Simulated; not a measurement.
# CuCd2P2O10RhF6, revPBE: a self-consistent calculation at fixed positions

Program: an electronic-structure code (development build), plane waves with its own PAW datasets. The cell is a stack of two films. It was generated, and needn't be a real material.

## Input

Lengths are in Å, energies in eV and positions fractional. Keys for the starting density, mixing and convergence are left out.

```yaml
crystal:
  lattice:
    - [5.296842, -0.046875, 0.023358]
    - [0.888926, -4.668182, 0.041462]
    - [0.051749, -0.092536, 11.802783]
  atoms:
    - { symbol: Cu, position: [0.619582, 0.740946, 0.416542], spin: 1.0 }
    - { symbol: Cd, position: [0.66819, 0.064763, 0.031998] }
    - { symbol: Cd, position: [0.242382, 0.464859, 0.243377] }
    - { symbol: P, position: [0.880865, 0.122341, 0.293272] }
    - { symbol: P, position: [0.38169, 0.367662, 0.534401] }
    - { symbol: O, position: [0.792809, 0.57437, 0.035593] }
    - { symbol: O, position: [0.120173, 0.958434, 0.234408] }
    - { symbol: O, position: [0.360716, 0.052661, 0.50956] }
    - { symbol: O, position: [0.879266, 0.433064, 0.327513] }
    - { symbol: O, position: [0.851886, 0.959272, 0.411763] }
    - { symbol: O, position: [0.40293, 0.505638, 0.418506] }
    - { symbol: O, position: [0.636802, 0.15132, 0.219314] }
    - { symbol: O, position: [0.271859, 0.386913, 0.050843] }
    - { symbol: Rh, position: [0.205289, 0.41605, 0.907223], spin: 1.0 }
    - { symbol: F, position: [0.122605, 0.940763, 0.601291] }
    - { symbol: F, position: [0.063446, 0.673527, 0.820922] }
    - { symbol: O, position: [0.64474, 0.87911, 0.73868] }
    - { symbol: O, position: [0.528913, 0.740726, 0.680372] }
    - { symbol: F, position: [0.361097, 0.250371, 0.780709] }
    - { symbol: F, position: [0.814986, 0.367495, 0.632277] }
    - { symbol: F, position: [0.50724, 0.612238, 0.926101] }
    - { symbol: F, position: [0.884987, 0.200314, 0.886278] }
kpoints:
  mp_grid: { grid: [4, 4, 2], shift: [0.5, 0.5, 0.5] }
magnetization:
  spin_polarized: true
scf:
  occupations: { method: gaussian, width: 0.0231 }
hamiltonian:
  pseudopotentials: { kind: paw }
  xc: revpbe
basis:
  ecutwfc: 420
```

## Result

- Free energy: -41596.2938 eV per cell, -1890.7406 eV per atom (its zero depends on the PAW datasets)
- Energy extrapolated to zero smearing: -41596.2938 eV per cell
- Valence electrons: 188
- k-points at the start of the run: 16
- Spin: collinear
- Total spin moment of the cell: about 2.0 μB

Electrons near each atom are the smooth valence density's integral over a sphere (radii in Å: Cu 1.40, Cd 1.40, P 1.39, O 0.95, Rh 1.40, F 0.96). The spheres may overlap, only waves up to 11 Å⁻¹ are summed, and the values aren't ionic charges. The spin moments are the program's own, from other spheres that don't overlap.

| Atom | Electrons | Spin moment, μB |
|---|---|---|
| Cu 1 | 19.43 | 0.47 |
| Cd 2 | 18.55 | 0.00 |
| Cd 3 | 18.62 | 0.00 |
| P 4 | 9.56 | 0.00 |
| P 5 | 6.72 | 0.00 |
| O 6 | 5.32 | 0.74 |
| O 7 | 5.88 | 0.01 |
| O 8 | 5.75 | -0.18 |
| O 9 | 5.91 | 0.06 |
| O 10 | 5.87 | 0.06 |
| O 11 | 5.99 | 0.00 |
| O 12 | 5.88 | 0.01 |
| O 13 | 5.70 | 0.18 |
| Rh 14 | 17.80 | 0.01 |
| F 15 | 6.46 | -0.58 |
| F 16 | 6.86 | -0.02 |
| O 17 | 5.84 | 0.43 |
| O 18 | 5.84 | 0.35 |
| F 19 | 6.71 | -0.03 |
| F 20 | 6.49 | -0.27 |
| F 21 | 6.64 | 0.09 |
| F 22 | 6.64 | 0.00 |

Long-wave Fourier components of the smooth valence density, as its integral over the cell times exp(-iG·r), in electrons:

| h k l | d, Å | Re | Im |
|---|---|---|---|
| 0 0 1 | 11.801 | 8.36 | -11.6 |
| 0 0 2 | 5.901 | 6.91 | 26.8 |
| 1 0 0 | 5.194 | -16.5 | 0.95 |
| 1 0 1 | 4.764 | 10.2 | -2.49 |
| 1 0 -1 | 4.745 | 3.71 | -4.72 |
| 0 1 0 | 4.660 | -14.7 | -7.59 |
| 0 1 1 | 4.358 | -10.5 | -21.1 |
| 0 1 -1 | 4.311 | -7.68 | -27.8 |
| 0 0 3 | 3.934 | 12.6 | 7.41 |
| 1 0 2 | 3.910 | -15.7 | 21.5 |
| 1 0 -2 | 3.888 | -18.5 | 20.0 |
| 1 1 0 | 3.865 | -15.3 | 22.8 |
| 1 1 1 | 3.692 | 7.75 | 31.8 |
| 0 1 2 | 3.685 | 0.30 | -16.7 |

This state isn't known to be the ground state.
